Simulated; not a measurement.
# Sn3Pd3Mn3, r2SCAN: a self-consistent calculation at fixed positions

Program: an electronic-structure code (development build), plane waves with its own PAW datasets. The cell is a known structure type with other elements put in, at an estimated volume. It was generated, and needn't be a real material.

## Input

Lengths are in Å, energies in eV and positions fractional. Keys for the starting density, mixing and convergence are left out.

```yaml
crystal:
  lattice:
    - [3.545286, 6.140612, 0.0]
    - [-3.545286, 6.140612, 0.0]
    - [0.0, 0.0, 3.8203]
  atoms:
    - { symbol: Sn, position: [0.3333, 0.3334, 0.0] }
    - { symbol: Sn, position: [0.6667, 0.6666, 0.0] }
    - { symbol: Sn, position: [0.0, 0.0, 0.5] }
    - { symbol: Pd, position: [0.2589, 0.7411, 0.0] }
    - { symbol: Pd, position: [0.7411, 0.0, 0.0] }
    - { symbol: Pd, position: [0.0, 0.2589, 0.0] }
    - { symbol: Mn, position: [0.5914, 0.4086, 0.5] }
    - { symbol: Mn, position: [0.4086, 0.0, 0.5] }
    - { symbol: Mn, position: [0.0, 0.5914, 0.5] }
kpoints:
  mp_grid: { grid: [3, 3, 5], shift: [0.0, 0.0, 0.0] }
magnetization:
  spin_polarized: false
scf:
  occupations: { method: fermi_dirac }
  lower_state_search: "off"
hamiltonian:
  pseudopotentials: { kind: paw }
  xc: r2scan
basis:
  ecutwfc: 500
```

## Result

- Free energy: -50779.5345 eV per cell, -5642.1705 eV per atom (its zero depends on the PAW datasets)
- Energy extrapolated to zero smearing: -50779.2504 eV per cell
- Valence electrons: 141
- k-points at the start of the run: 12
- Spin: not polarised

Electrons near each atom are the smooth valence density's integral over a sphere (radii in Å: Sn 1.40, Pd 1.40, Mn 1.40). The spheres may overlap, only waves up to 11 Å⁻¹ are summed, and the values aren't ionic charges.

| Atom | Electrons |
|---|---|
| Sn 1 | 12.36 |
| Sn 2 | 12.36 |
| Sn 3 | 12.46 |
| Pd 4 | 17.35 |
| Pd 5 | 17.36 |
| Pd 6 | 17.35 |
| Mn 7 | 14.05 |
| Mn 8 | 14.05 |
| Mn 9 | 14.05 |

Long-wave Fourier components of the smooth valence density, as its integral over the cell times exp(-iG·r), in electrons:

| h k l | d, Å | Re | Im |
|---|---|---|---|
| 0 1 0 | 6.141 | 5.09 | 0.00 |
| 1 1 0 | 6.141 | 5.10 | 0.00 |
| 1 0 0 | 6.141 | 5.10 | 0.00 |
| 0 0 1 | 3.820 | 15.4 | 0.00 |
| 1 -1 0 | 3.545 | -1.16 | 4.91 |
| 1 2 0 | 3.545 | -1.16 | 4.91 |
| 2 1 0 | 3.545 | -1.17 | -4.91 |
| 0 1 1 | 3.244 | 0.97 | 0.00 |
| 0 1 -1 | 3.244 | 0.97 | 0.00 |
| 1 1 1 | 3.244 | 0.98 | 0.00 |
| 1 1 -1 | 3.244 | 0.98 | 0.00 |
| 1 0 1 | 3.244 | 0.98 | 0.00 |
| 1 0 -1 | 3.244 | 0.98 | 0.00 |
| 0 2 0 | 3.070 | 7.36 | 0.00 |

This state isn't known to be the ground state.
